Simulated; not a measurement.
# Hf2Ni, a composed functional: a self-consistent calculation at fixed positions

Program: an electronic-structure code (development build), plane waves with its own PAW datasets. The cell is a known structure type with other elements put in, at an estimated volume. It was generated, and needn't be a real material.

## Input

Lengths are in Å, energies in eV and positions fractional. Keys for the starting density, mixing and convergence are left out.

```yaml
crystal:
  lattice:
    - [0.0, 3.114325, 0.0]
    - [3.114325, 0.0, 0.0]
    - [1.557162, 1.557162, -5.469744]
  atoms:
    - { symbol: Hf, position: [0.34, 0.34, 0.32] }
    - { symbol: Hf, position: [0.66, 0.66, 0.68] }
    - { symbol: Ni, position: [0.0, 0.0, 0.0] }
kpoints:
  mp_grid: { grid: [6, 6, 4], shift: [0.0, 0.0, 0.0] }
magnetization:
  spin_polarized: false
scf:
  occupations: { method: tetrahedron }
  lower_state_search: "off"
hamiltonian:
  pseudopotentials: { kind: paw }
  xc:
    exchange: { pbe: { weight: 1.0, kappa: 0.611, mu: 0.1778 } }
    correlation: { pbe: { weight: 1.0, beta: 0.0704 } }
basis:
  ecutwfc: 420
```

## Result

- Free energy: -37131.9474 eV per cell, -12377.3158 eV per atom (its zero depends on the PAW datasets)
- Valence electrons: 70
- k-points at the start of the run: 47
- Spin: not polarised

Electrons near each atom are the smooth valence density's integral over a sphere (radii in Å: Hf 1.40, Ni 1.38). The spheres may overlap, only waves up to 11 Å⁻¹ are summed, and the values aren't ionic charges.

| Atom | Electrons |
|---|---|
| Hf 1 | 24.12 |
| Hf 2 | 24.12 |
| Ni 3 | 17.66 |

Long-wave Fourier components of the smooth valence density, as the integral over the cell of the density times exp(-iG·r), in electrons:

| h k l | d, Å | Re | Im |
|---|---|---|---|
| 0 0 1 | 5.470 | -2.93 | 0.00 |
| 0 1 0 | 2.995 | -4.97 | 0.00 |
| 0 1 1 | 2.995 | -4.97 | 0.00 |
| 1 0 0 | 2.995 | -4.97 | 0.00 |
| 1 0 1 | 2.995 | -4.97 | 0.00 |
| 0 0 2 | 2.735 | -7.69 | 0.00 |
| 0 1 2 | 2.368 | 40.5 | 0.00 |
| 0 1 -1 | 2.368 | 40.5 | 0.00 |
| 1 0 2 | 2.368 | 40.5 | 0.00 |
| 1 0 -1 | 2.368 | 40.5 | 0.00 |
| 1 1 1 | 2.202 | 38.1 | 0.00 |
| 1 -1 0 | 2.202 | 38.1 | 0.00 |
| 1 1 0 | 2.043 | 0.09 | 0.00 |
| 1 1 2 | 2.043 | 0.09 | 0.00 |

This state isn't known to be the ground state. Spin polarisation was switched off, and a magnetic state may lie much lower.
